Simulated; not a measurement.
# Al2S8As2Se, a composed functional: a self-consistent calculation at fixed positions

Program: an electronic-structure code (development build), plane waves with its own PAW datasets. The cell is a crystal's, with a point defect. It was generated, and needn't be a real material.

## Input

Lengths are in Å, energies in eV and positions fractional. Keys for the starting density, mixing and convergence are left out.

```yaml
crystal:
  lattice:
    - [5.74986, 0.043848, -0.030266]
    - [0.044317, 5.776065, 0.015906]
    - [-0.048825, 0.025388, 9.170463]
  atoms:
    - { symbol: Al, position: [0.533649, 0.995024, 0.519166] }
    - { symbol: S, position: [0.212446, 0.277961, 0.121769] }
    - { symbol: S, position: [0.786386, 0.744566, 0.155669] }
    - { symbol: S, position: [0.242321, 0.702998, 0.873191] }
    - { symbol: S, position: [0.834921, 0.256675, 0.859181] }
    - { symbol: Al, position: [0.006485, 0.006364, 0.982945] }
    - { symbol: S, position: [0.738508, 0.790741, 0.653778] }
    - { symbol: S, position: [0.29346, 0.209356, 0.625269] }
    - { symbol: S, position: [0.731673, 0.195245, 0.384898] }
    - { symbol: S, position: [0.243789, 0.768481, 0.371894] }
    - { symbol: As, position: [0.977148, 0.523432, 0.993759] }
    - { symbol: As, position: [0.012844, 0.024981, 0.50692] }
    - { symbol: Se, position: [0.59101, 0.622348, 0.854132] }
kpoints:
  mp_grid: { grid: [3, 3, 2], shift: [0.5, 0.0, 0.5] }
magnetization:
  spin_polarized: false
scf:
  occupations: { method: fermi_dirac }
  lower_state_search: "off"
hamiltonian:
  pseudopotentials: { kind: paw }
  xc:
    exchange: { pbe: { weight: 1.0, kappa: 1.213, mu: 0.2274 } }
    correlation: pbe
basis:
  ecutwfc: 420
```

## Result

- Free energy: -23534.6571 eV per cell, -1810.3582 eV per atom (its zero depends on the PAW datasets)
- Energy extrapolated to zero smearing: -23534.6033 eV per cell
- Valence electrons: 100
- k-points at the start of the run: 9
- Spin: not polarised

Electrons near each atom are the smooth valence density's integral over a sphere (radii in Å: Al 1.40, S 1.32, As 1.40, Se 1.40). The spheres may overlap, only waves up to 11 Å⁻¹ are summed, and the values aren't ionic charges.

| Atom | Electrons |
|---|---|
| Al 1 | 3.17 |
| S 2 | 5.33 |
| S 3 | 5.25 |
| S 4 | 5.72 |
| S 5 | 5.66 |
| Al 6 | 2.42 |
| S 7 | 5.56 |
| S 8 | 5.48 |
| S 9 | 5.52 |
| S 10 | 5.20 |
| As 11 | 14.71 |
| As 12 | 14.29 |
| Se 13 | 15.39 |

Long-wave Fourier components of the smooth valence density, as its integral over the cell times exp(-iG·r), in electrons:

| h k l | d, Å | Re | Im |
|---|---|---|---|
| 0 0 1 | 9.170 | 8.58 | 14.3 |
| 0 1 0 | 5.776 | -4.46 | 9.68 |
| 1 0 0 | 5.749 | 17.0 | 8.12 |
| 0 1 1 | 4.899 | -41.4 | 2.07 |
| 1 0 -1 | 4.894 | 6.12 | 14.4 |
| 0 1 -1 | 4.875 | -28.6 | 16.7 |
| 1 0 1 | 4.848 | -5.85 | -2.77 |
| 0 0 2 | 4.585 | 20.3 | 13.0 |
| 1 1 0 | 4.106 | 1.26 | -13.0 |
| 1 -1 0 | 4.044 | 12.3 | 3.15 |
| 1 1 -1 | 3.753 | -30.1 | -8.64 |
| 1 1 1 | 3.743 | -8.45 | -4.29 |
| 1 -1 -1 | 3.716 | -8.73 | -9.50 |
| 1 -1 1 | 3.684 | -14.8 | 9.06 |

This state isn't known to be the ground state.
